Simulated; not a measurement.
# H2O8Na2Fe2, PBEsol: a self-consistent calculation at fixed positions

Program: an electronic-structure code (development build), plane waves with its own PAW datasets. The cell is a known structure type with other elements put in, at an estimated volume. It was generated, and needn't be a real material.

## Input

Lengths are in Å, energies in eV and positions fractional. Keys for the starting density, mixing and convergence are left out.

```yaml
crystal:
  lattice:
    - [6.268589, 0.0, 0.0]
    - [0.0, 6.268589, 0.0]
    - [0.0, 0.0, 4.771795]
  atoms:
    - { symbol: H, position: [0.75, 0.25, 0.0] }
    - { symbol: H, position: [0.25, 0.75, 0.0] }
    - { symbol: O, position: [0.25, 0.9608, 0.2067] }
    - { symbol: O, position: [0.5392, 0.25, 0.2067] }
    - { symbol: O, position: [0.25, 0.5392, 0.2067] }
    - { symbol: O, position: [0.9608, 0.25, 0.2067] }
    - { symbol: O, position: [0.75, 0.0392, 0.7933] }
    - { symbol: O, position: [0.0392, 0.75, 0.7933] }
    - { symbol: O, position: [0.75, 0.4608, 0.7933] }
    - { symbol: O, position: [0.4608, 0.75, 0.7933] }
    - { symbol: Na, position: [0.25, 0.25, 0.7091] }
    - { symbol: Na, position: [0.75, 0.75, 0.2909] }
    - { symbol: Fe, position: [0.25, 0.25, 0.2704] }
    - { symbol: Fe, position: [0.75, 0.75, 0.7296] }
kpoints:
  mp_grid: { grid: [3, 3, 4], shift: [0.5, 0.5, 0.5] }
magnetization:
  spin_polarized: false
scf:
  occupations: { method: fermi_dirac, width: 0.0222 }
  lower_state_search: "off"
hamiltonian:
  pseudopotentials: { kind: paw }
  xc: pbesol
basis:
  ecutwfc: 420
```

## Result

- Free energy: -16346.0615 eV per cell, -1167.5758 eV per atom (its zero depends on the PAW datasets)
- Energy extrapolated to zero smearing: -16346.0479 eV per cell
- Valence electrons: 100
- k-points at the start of the run: 6
- Spin: not polarised

Electrons near each atom are the smooth valence density's integral over a sphere (radii in Å: H 0.66, O 0.95, Na 1.40, Fe 1.40). The spheres may overlap, only waves up to 11 Å⁻¹ are summed, and the values aren't ionic charges.

| Atom | Electrons |
|---|---|
| H 1 | 0.39 |
| H 2 | 0.39 |
| O 3 | 5.39 |
| O 4 | 5.39 |
| O 5 | 5.39 |
| O 6 | 5.39 |
| O 7 | 5.39 |
| O 8 | 5.39 |
| O 9 | 5.39 |
| O 10 | 5.39 |
| Na 11 | 8.47 |
| Na 12 | 8.47 |
| Fe 13 | 16.90 |
| Fe 14 | 16.90 |

Long-wave Fourier components of the smooth valence density, as its integral over the cell times exp(-iG·r), in electrons:

| h k l | d, Å | Re | Im |
|---|---|---|---|
| 0 0 1 | 4.772 | 5.50 | 0.00 |
| 1 1 0 | 4.433 | -30.0 | 0.00 |
| 1 -1 0 | 4.433 | 30.0 | 0.00 |
| 0 1 1 | 3.797 | -25.6 | 0.00 |
| 0 1 -1 | 3.797 | 25.6 | 0.00 |
| 1 0 1 | 3.797 | -25.6 | 0.00 |
| 1 0 -1 | 3.797 | 25.6 | 0.00 |
| 1 1 1 | 3.248 | 9.80 | 0.00 |
| 1 1 -1 | 3.248 | 9.80 | 0.00 |
| 1 -1 1 | 3.248 | -9.80 | 0.00 |
| 1 -1 -1 | 3.248 | -9.80 | 0.00 |
| 0 2 0 | 3.134 | -39.5 | 0.00 |
| 2 0 0 | 3.134 | -39.5 | 0.00 |
| 0 2 1 | 2.620 | 4.61 | 0.00 |

This state isn't known to be the ground state.
